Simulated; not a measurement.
# O4Ag4Cs4Au, PBE: a self-consistent calculation at fixed positions

Program: an electronic-structure code (development build), plane waves with its own PAW datasets. The cell is a crystal's, with a point defect. It was generated, and needn't be a real material.

## Input

Lengths are in Å, energies in eV and positions fractional. Keys for the starting density, mixing and convergence are left out.

```yaml
crystal:
  lattice:
    - [0.006864, -0.105895, 6.107678]
    - [5.22414, -5.332498, 3.152016]
    - [5.210002, 5.325224, -3.140064]
  atoms:
    - { symbol: O, position: [0.229854, 0.796959, 0.759101] }
    - { symbol: O, position: [0.959413, 0.802178, 0.204672] }
    - { symbol: O, position: [0.300985, 0.214249, 0.234256] }
    - { symbol: O, position: [0.566205, 0.206519, 0.803573] }
    - { symbol: Ag, position: [0.112522, 0.499401, 0.198203] }
    - { symbol: Ag, position: [0.393093, 0.204036, 0.463522] }
    - { symbol: Ag, position: [0.372644, 0.497423, 0.79064] }
    - { symbol: Ag, position: [0.17745, 0.784218, 0.540519] }
    - { symbol: Cs, position: [0.814557, 0.183861, 0.217754] }
    - { symbol: Cs, position: [0.051084, 0.195991, 0.812715] }
    - { symbol: Cs, position: [0.747551, 0.8177, 0.856012] }
    - { symbol: Cs, position: [0.447259, 0.827548, 0.186573] }
    - { symbol: Au, position: [0.609905, 0.562796, 0.517134] }
kpoints:
  mp_grid: { grid: [4, 3, 3], shift: [0.0, 0.0, 0.0] }
magnetization:
  spin_polarized: false
scf:
  occupations: { method: fermi_dirac }
  lower_state_search: "off"
hamiltonian:
  pseudopotentials: { kind: paw }
  xc: pbe
basis:
  ecutwfc: 420
```

## Result

- Free energy: -68457.5750 eV per cell, -5265.9673 eV per atom (its zero depends on the PAW datasets)
- Energy extrapolated to zero smearing: -68457.4986 eV per cell
- Valence electrons: 155
- k-points at the start of the run: 19
- Spin: not polarised

Electrons near each atom are the smooth valence density's integral over a sphere (radii in Å: O 0.95, Ag 1.40, Cs 1.40, Au 1.40). The spheres may overlap, only waves up to 11 Å⁻¹ are summed, and the values aren't ionic charges.

| Atom | Electrons |
|---|---|
| O 1 | 5.81 |
| O 2 | 5.49 |
| O 3 | 5.76 |
| O 4 | 5.46 |
| Ag 5 | 17.99 |
| Ag 6 | 18.62 |
| Ag 7 | 17.97 |
| Ag 8 | 18.87 |
| Cs 9 | 6.72 |
| Cs 10 | 6.71 |
| Cs 11 | 6.75 |
| Cs 12 | 6.72 |
| Au 13 | 17.79 |

Long-wave Fourier components of the smooth valence density, as its integral over the cell times exp(-iG·r), in electrons:

| h k l | d, Å | Re | Im |
|---|---|---|---|
| 0 1 0 | 7.423 | -24.3 | 6.03 |
| 0 0 1 | 7.413 | -25.4 | 1.19 |
| 1 1 -1 | 5.365 | -14.4 | -24.7 |
| 1 1 0 | 5.274 | 9.47 | 22.9 |
| 0 1 -1 | 5.274 | 10.8 | -1.57 |
| 1 0 -1 | 5.264 | 17.5 | 30.2 |
| 0 1 1 | 5.217 | -5.42 | -8.00 |
| 1 0 0 | 5.206 | -15.5 | -36.3 |
| 1 2 -1 | 3.788 | -1.94 | -29.2 |
| 1 1 -2 | 3.781 | 10.5 | -15.4 |
| 1 2 0 | 3.745 | 4.20 | 23.1 |
| 1 0 -2 | 3.735 | -11.5 | 27.4 |
| 0 2 0 | 3.711 | -15.2 | -9.08 |
| 0 0 2 | 3.706 | -14.3 | -2.79 |

This state isn't known to be the ground state.
